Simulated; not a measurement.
# B6La6Pt12, r2SCAN: a self-consistent calculation at fixed positions

Program: an electronic-structure code (development build), plane waves with its own PAW datasets. The cell is disordered. It was generated, and needn't be a real material.

## Input

Lengths are in Å, energies in eV and positions fractional. Keys for the starting density, mixing and convergence are left out.

```yaml
crystal:
  lattice:
    - [9.255162, 0.337879, -0.484582]
    - [-1.969399, 6.777273, 0.671078]
    - [0.065569, 1.680989, 7.472633]
  atoms:
    - { symbol: B, position: [0.582586, 0.973739, 0.014815] }
    - { symbol: B, position: [0.856415, 0.794905, 0.052535] }
    - { symbol: B, position: [0.724164, 0.593719, 0.956301] }
    - { symbol: B, position: [0.24077, 0.508848, 0.050069] }
    - { symbol: B, position: [0.506481, 0.60755, 0.487871] }
    - { symbol: B, position: [0.872648, 0.488337, 0.895977] }
    - { symbol: La, position: [0.16184, 0.663756, 0.28955] }
    - { symbol: La, position: [0.803852, 0.999996, 0.435112] }
    - { symbol: La, position: [0.417442, 0.291302, 0.78453] }
    - { symbol: La, position: [0.271023, 0.197672, 0.31492] }
    - { symbol: La, position: [0.113482, 0.468536, 0.753266] }
    - { symbol: La, position: [0.754515, 0.476969, 0.413527] }
    - { symbol: Pt, position: [0.319576, 0.845874, 0.929943] }
    - { symbol: Pt, position: [0.04766, 0.829176, 0.534784] }
    - { symbol: Pt, position: [0.000356, 0.327305, 0.147986] }
    - { symbol: Pt, position: [0.499161, 0.981198, 0.374167] }
    - { symbol: Pt, position: [0.406067, 0.745834, 0.667885] }
    - { symbol: Pt, position: [0.494235, 0.616359, 0.980343] }
    - { symbol: Pt, position: [0.867877, 0.093899, 0.838105] }
    - { symbol: Pt, position: [0.093695, 0.125731, 0.641758] }
    - { symbol: Pt, position: [0.114907, 0.070083, 0.014025] }
    - { symbol: Pt, position: [0.040059, 0.781711, 0.880389] }
    - { symbol: Pt, position: [0.579029, 0.29911, 0.123529] }
    - { symbol: Pt, position: [0.610891, 0.052162, 0.70654] }
kpoints:
  mp_grid: { grid: [2, 3, 3], shift: [0.5, 0.0, 0.0] }
magnetization:
  spin_polarized: false
scf:
  occupations: { method: gaussian, width: 0.039 }
  lower_state_search: "off"
hamiltonian:
  pseudopotentials: { kind: paw }
  xc: r2scan
basis:
  ecutwfc: 500
```

## Result

- Free energy: -188968.9738 eV per cell, -7873.7072 eV per atom (its zero depends on the PAW datasets)
- Energy extrapolated to zero smearing: -188968.9678 eV per cell
- Valence electrons: 300
- k-points at the start of the run: 9
- Spin: not polarised

Electrons near each atom are the smooth valence density's integral over a sphere (radii in Å: B 1.15, La 1.40, Pt 1.40). The spheres may overlap, only waves up to 11 Å⁻¹ are summed, and the values aren't ionic charges.

| Atom | Electrons |
|---|---|
| B 1 | 2.24 |
| B 2 | 2.56 |
| B 3 | 2.77 |
| B 4 | 2.76 |
| B 5 | 2.41 |
| B 6 | 2.58 |
| La 7 | 8.32 |
| La 8 | 8.30 |
| La 9 | 8.31 |
| La 10 | 8.37 |
| La 11 | 8.59 |
| La 12 | 8.14 |
| Pt 13 | 17.33 |
| Pt 14 | 17.37 |
| Pt 15 | 17.10 |
| Pt 16 | 17.27 |
| Pt 17 | 17.44 |
| Pt 18 | 17.33 |
| Pt 19 | 17.14 |
| Pt 20 | 17.42 |
| Pt 21 | 17.22 |
| Pt 22 | 17.45 |
| Pt 23 | 17.26 |
| Pt 24 | 17.19 |

Long-wave Fourier components of the smooth valence density, as the integral over the cell of the density times exp(-iG·r), in electrons:

| h k l | d, Å | Re | Im |
|---|---|---|---|
| 1 0 0 | 8.977 | 9.18 | -28.5 |
| 0 0 1 | 7.301 | 29.2 | 35.6 |
| 0 1 0 | 6.551 | 47.4 | 3.53 |
| 1 -1 0 | 6.057 | -14.9 | 8.47 |
| 0 1 1 | 5.824 | -44.3 | 19.3 |
| 1 0 1 | 5.787 | 11.8 | -1.18 |
| 1 0 -1 | 5.549 | -6.83 | -16.9 |
| 1 -1 -1 | 5.364 | 29.7 | -4.46 |
| 1 1 0 | 4.759 | 35.8 | -12.4 |
| 1 1 1 | 4.516 | 19.2 | 9.32 |
| 2 0 0 | 4.489 | 61.2 | -28.3 |
| 0 1 -1 | 4.278 | 5.47 | -32.5 |
| 2 -1 0 | 4.225 | 28.0 | -17.1 |
| 1 -1 1 | 4.178 | -8.91 | 4.89 |

This state isn't known to be the ground state.
